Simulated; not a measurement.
# Br4Tl2, PBE: a self-consistent calculation at fixed positions

Program: an electronic-structure code (development build), plane waves with its own PAW datasets. The cell is a known structure type with other elements put in, then strained and with its atoms displaced. It was generated, and needn't be a real material.

## Input

Lengths are in Å, energies in eV and positions fractional. Keys for the starting density, mixing and convergence are left out.

```yaml
crystal:
  lattice:
    - [-0.12537, 6.017141, 0.078778]
    - [6.079303, -0.12537, 0.051054]
    - [2.928116, 2.870509, -5.704461]
  atoms:
    - { symbol: Br, position: [0.370436, 0.379105, 0.747332] }
    - { symbol: Br, position: [0.633876, 0.150564, 0.23956] }
    - { symbol: Br, position: [0.87357, 0.872347, 0.768886] }
    - { symbol: Br, position: [0.154267, 0.632741, 0.241875] }
    - { symbol: Tl, position: [0.990127, 0.987309, 0.026411] }
    - { symbol: Tl, position: [0.751444, 0.255325, 0.494609] }
kpoints:
  mp_grid: { grid: [4, 4, 3], shift: [0.5, 0.0, 0.5] }
magnetization:
  spin_polarized: false
scf:
  occupations: { method: methfessel_paxton, width: 0.0276 }
  lower_state_search: "off"
hamiltonian:
  pseudopotentials: { kind: paw }
  xc: pbe
basis:
  ecutwfc: 420
```

## Result

- Free energy: -34021.9966 eV per cell, -5670.3328 eV per atom (its zero depends on the PAW datasets)
- Energy extrapolated to zero smearing: -34021.9966 eV per cell
- Valence electrons: 54
- k-points at the start of the run: 24
- Spin: not polarised

Electrons near each atom are the smooth valence density's integral over a sphere (radii in Å: Br 1.40, Tl 1.40). The spheres may overlap, only waves up to 11 Å⁻¹ are summed, and the values aren't ionic charges.

| Atom | Electrons |
|---|---|
| Br 1 | 6.10 |
| Br 2 | 6.20 |
| Br 3 | 6.14 |
| Br 4 | 6.11 |
| Tl 5 | 11.41 |
| Tl 6 | 11.43 |

Long-wave Fourier components of the smooth valence density, as its integral over the cell times exp(-iG·r), in electrons:

| h k l | d, Å | Re | Im |
|---|---|---|---|
| 0 0 1 | 5.767 | 1.05 | -2.07 |
| 0 1 0 | 5.415 | 9.25 | -9.70 |
| 1 0 0 | 5.390 | 9.89 | 10.4 |
| 0 1 1 | 5.336 | 10.2 | 10.1 |
| 1 0 1 | 5.274 | 10.4 | -10.1 |
| 1 -1 0 | 4.365 | -0.01 | -0.04 |
| 1 1 1 | 4.186 | -0.18 | -1.27 |
| 1 -1 -1 | 3.492 | 15.9 | -13.4 |
| 1 -1 1 | 3.470 | 15.6 | 13.4 |
| 1 1 0 | 3.439 | 17.2 | 14.8 |
| 1 1 2 | 3.339 | 13.8 | -14.8 |
| 1 0 -1 | 3.279 | 7.37 | -5.75 |
| 0 1 -1 | 3.275 | 8.31 | 9.42 |
| 0 1 2 | 3.223 | 7.01 | -8.41 |

This state isn't known to be the ground state.
